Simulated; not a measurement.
# W2Co2AlC, r2SCAN50: a self-consistent calculation at fixed positions

Program: an electronic-structure code (development build), plane waves with its own PAW datasets. The cell is a known structure type with other elements put in, at an estimated volume. It was generated, and needn't be a real material.

## Input

Lengths are in Å, energies in eV and positions fractional. Keys for the starting density, mixing and convergence are left out.

```yaml
crystal:
  lattice:
    - [-1.832601, 2.721257, 3.913774]
    - [3.665202, 0.0, 0.0]
    - [1.832601, 2.721257, -3.913774]
  atoms:
    - { symbol: W, position: [0.19023, 0.69023, 0.80977] }
    - { symbol: W, position: [0.80977, 0.30977, 0.19023] }
    - { symbol: Co, position: [0.292, 0.0, 0.292] }
    - { symbol: Co, position: [0.708, 0.0, 0.708] }
    - { symbol: Al, position: [0.5, 0.5, 0.5] }
    - { symbol: C, position: [0.0, 0.0, 0.0] }
kpoints:
  mp_grid: { grid: [2, 3, 2], shift: [0, 0, 0] }
magnetization:
  spin_polarized: false
scf:
  occupations: { method: fermi_dirac }
hamiltonian:
  pseudopotentials: { kind: paw }
  xc: r2scan50
basis:
  ecutwfc: 500
```

## Result

The hybrid ran on the mesh above. Its free energy and density were then corrected to a 4×5×4 mesh, by adding the change that an r2SCAN run showed between the two meshes.

- Free energy: -31814.0156 eV per cell, -5302.3359 eV per atom (its zero depends on the PAW datasets)
- Valence electrons: 69
- k-points at the start of the run: 6
- Spin: not polarised

Electrons near each atom are the smooth valence density's integral over a sphere (radii in Å: W 1.40, Co 1.39, Al 1.40, C 1.06). The spheres may overlap, only waves up to 11 Å⁻¹ are summed, and the values aren't ionic charges.

| Atom | Electrons |
|---|---|
| W 1 | 11.96 |
| W 2 | 11.96 |
| Co 3 | 18.32 |
| Co 4 | 18.32 |
| Al 5 | 3.11 |
| C 6 | 4.69 |

Long-wave Fourier components of the smooth valence density, as its integral over the cell times exp(-iG·r), in electrons:

| h k l | d, Å | Re | Im |
|---|---|---|---|
| 0 0 1 | 4.468 | 1.28 | 0.00 |
| 1 0 0 | 4.468 | 1.28 | 0.00 |
| 1 0 -1 | 3.914 | 19.0 | 0.00 |
| 0 1 0 | 3.319 | 22.6 | 0.00 |
| 1 -1 -1 | 3.319 | 22.6 | 0.00 |
| 1 -1 0 | 3.040 | -18.4 | 0.00 |
| 0 1 1 | 3.040 | -18.4 | 0.00 |
| 1 0 1 | 2.721 | -5.95 | 0.00 |
| 1 1 0 | 2.401 | 3.64 | 0.00 |
| 2 -1 -1 | 2.401 | 3.67 | 0.00 |
| 0 1 -1 | 2.401 | 3.64 | 0.00 |
| 1 -1 -2 | 2.401 | 3.67 | 0.00 |
| 2 0 -1 | 2.353 | -13.2 | 0.00 |
| 1 0 -2 | 2.353 | -13.2 | 0.00 |

This state isn't known to be the ground state.
